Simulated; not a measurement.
# Zn2SrHg2, PBE: a self-consistent calculation at fixed positions

Program: an electronic-structure code (development build), plane waves with its own PAW datasets. The cell is a known structure type with other elements put in, then strained and with its atoms displaced. It was generated, and needn't be a real material.

## Input

Lengths are in Å, energies in eV and positions fractional. Keys for the starting density, mixing and convergence are left out.

```yaml
crystal:
  lattice:
    - [4.421906, 0.091205, -0.040514]
    - [-2.131968, 3.96903, -0.045227]
    - [-0.068092, -0.127084, 7.58327]
  atoms:
    - { symbol: Zn, position: [0.297886, 0.641913, 0.646812] }
    - { symbol: Zn, position: [0.719939, 0.338999, 0.372349] }
    - { symbol: Sr, position: [0.003015, 0.977708, 0.981914] }
    - { symbol: Hg, position: [0.342997, 0.66476, 0.256401] }
    - { symbol: Hg, position: [0.678685, 0.310815, 0.739898] }
kpoints:
  mp_grid: { grid: [5, 5, 3], shift: [0.0, 0.0, 0.0] }
magnetization:
  spin_polarized: false
scf:
  occupations: { method: fermi_dirac }
  lower_state_search: "off"
hamiltonian:
  pseudopotentials: { kind: paw }
  xc: pbe
basis:
  ecutwfc: 420
```

## Result

- Free energy: -37809.8366 eV per cell, -7561.9673 eV per atom (its zero depends on the PAW datasets)
- Energy extrapolated to zero smearing: -37809.7877 eV per cell
- Valence electrons: 74
- k-points at the start of the run: 38
- Spin: not polarised

Electrons near each atom are the smooth valence density's integral over a sphere (radii in Å: Zn 1.40, Sr 1.40, Hg 1.40). The spheres may overlap, only waves up to 11 Å⁻¹ are summed, and the values aren't ionic charges.

| Atom | Electrons |
|---|---|
| Zn 1 | 11.13 |
| Zn 2 | 11.08 |
| Sr 3 | 8.01 |
| Hg 4 | 18.62 |
| Hg 5 | 18.69 |

Long-wave Fourier components of the smooth valence density, as its integral over the cell times exp(-iG·r), in electrons:

| h k l | d, Å | Re | Im |
|---|---|---|---|
| 0 0 1 | 7.579 | -8.03 | 1.84 |
| 0 1 0 | 4.011 | -18.5 | -0.84 |
| 1 0 0 | 3.937 | -13.4 | 1.15 |
| 1 -1 0 | 3.807 | -22.8 | 2.88 |
| 0 0 2 | 3.790 | -26.4 | 0.99 |
| 0 1 -1 | 3.594 | -1.09 | 0.72 |
| 1 0 -1 | 3.539 | 19.9 | -2.77 |
| 0 1 1 | 3.498 | 26.4 | 3.62 |
| 1 0 1 | 3.450 | -2.06 | -0.04 |
| 1 -1 1 | 3.403 | 25.7 | -2.86 |
| 1 -1 -1 | 3.401 | 1.28 | 1.00 |
| 0 1 -2 | 2.800 | 5.29 | -1.80 |
| 1 0 -2 | 2.774 | 29.4 | -0.83 |
| 0 1 2 | 2.711 | 25.9 | 1.38 |

This state isn't known to be the ground state.
